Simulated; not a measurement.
# P2Eu2F2, PBE: a self-consistent calculation at fixed positions

Program: an electronic-structure code (development build), plane waves with its own PAW datasets. The cell is a known structure type with other elements put in, then strained and with its atoms displaced. It was generated, and needn't be a real material.

## Input

Lengths are in Å, energies in eV and positions fractional. Keys for the starting density, mixing and convergence are left out.

```yaml
crystal:
  lattice:
    - [4.004444, -0.001106, 0.013386]
    - [-0.001106, 3.943291, 0.019669]
    - [0.027415, 0.040283, 8.113661]
  atoms:
    - { symbol: P, position: [0.226412, 0.234671, 0.164219] }
    - { symbol: P, position: [0.754277, 0.706847, 0.832989] }
    - { symbol: Eu, position: [0.12221, 0.231878, 0.818004] }
    - { symbol: Eu, position: [0.742423, 0.81688, 0.167722] }
    - { symbol: F, position: [0.254553, 0.281407, 0.435166] }
    - { symbol: F, position: [0.7284, 0.735771, 0.579255] }
kpoints:
  mp_grid: { grid: [5, 5, 3], shift: [0.0, 0.5, 0.0] }
magnetization:
  spin_polarized: false
scf:
  occupations: { method: fermi_dirac }
  lower_state_search: "off"
hamiltonian:
  pseudopotentials: { kind: paw }
  xc: pbe
basis:
  ecutwfc: 420
```

## Result

- Free energy: -20649.5764 eV per cell, -3441.5961 eV per atom (its zero depends on the PAW datasets)
- Energy extrapolated to zero smearing: -20648.8405 eV per cell
- Valence electrons: 58
- k-points at the start of the run: 38
- Spin: not polarised

Electrons near each atom are the smooth valence density's integral over a sphere (radii in Å: P 1.39, Eu 1.40, F 0.96). The spheres may overlap, only waves up to 11 Å⁻¹ are summed, and the values aren't ionic charges.

| Atom | Electrons |
|---|---|
| P 1 | 4.56 |
| P 2 | 4.77 |
| Eu 3 | 14.93 |
| Eu 4 | 14.84 |
| F 5 | 6.57 |
| F 6 | 6.58 |

Long-wave Fourier components of the smooth valence density, as its integral over the cell times exp(-iG·r), in electrons:

| h k l | d, Å | Re | Im |
|---|---|---|---|
| 0 0 1 | 8.113 | 6.16 | 1.20 |
| 0 0 2 | 4.057 | -8.72 | -1.95 |
| 1 0 0 | 4.004 | 7.59 | 3.55 |
| 0 1 0 | 3.943 | 3.93 | -1.00 |
| 1 0 1 | 3.600 | 11.4 | 9.80 |
| 1 0 -1 | 3.581 | -2.88 | -4.57 |
| 0 1 1 | 3.560 | 13.5 | -2.87 |
| 0 1 -1 | 3.533 | -5.25 | 3.90 |
| 1 0 2 | 2.859 | 13.4 | 4.43 |
| 0 1 2 | 2.842 | 16.1 | -2.40 |
| 1 0 -2 | 2.840 | -22.9 | -7.10 |
| 0 1 -2 | 2.813 | -22.8 | 4.31 |
| 1 -1 0 | 2.811 | 28.2 | 10.4 |
| 1 1 0 | 2.809 | -26.9 | -4.59 |

This state isn't known to be the ground state.
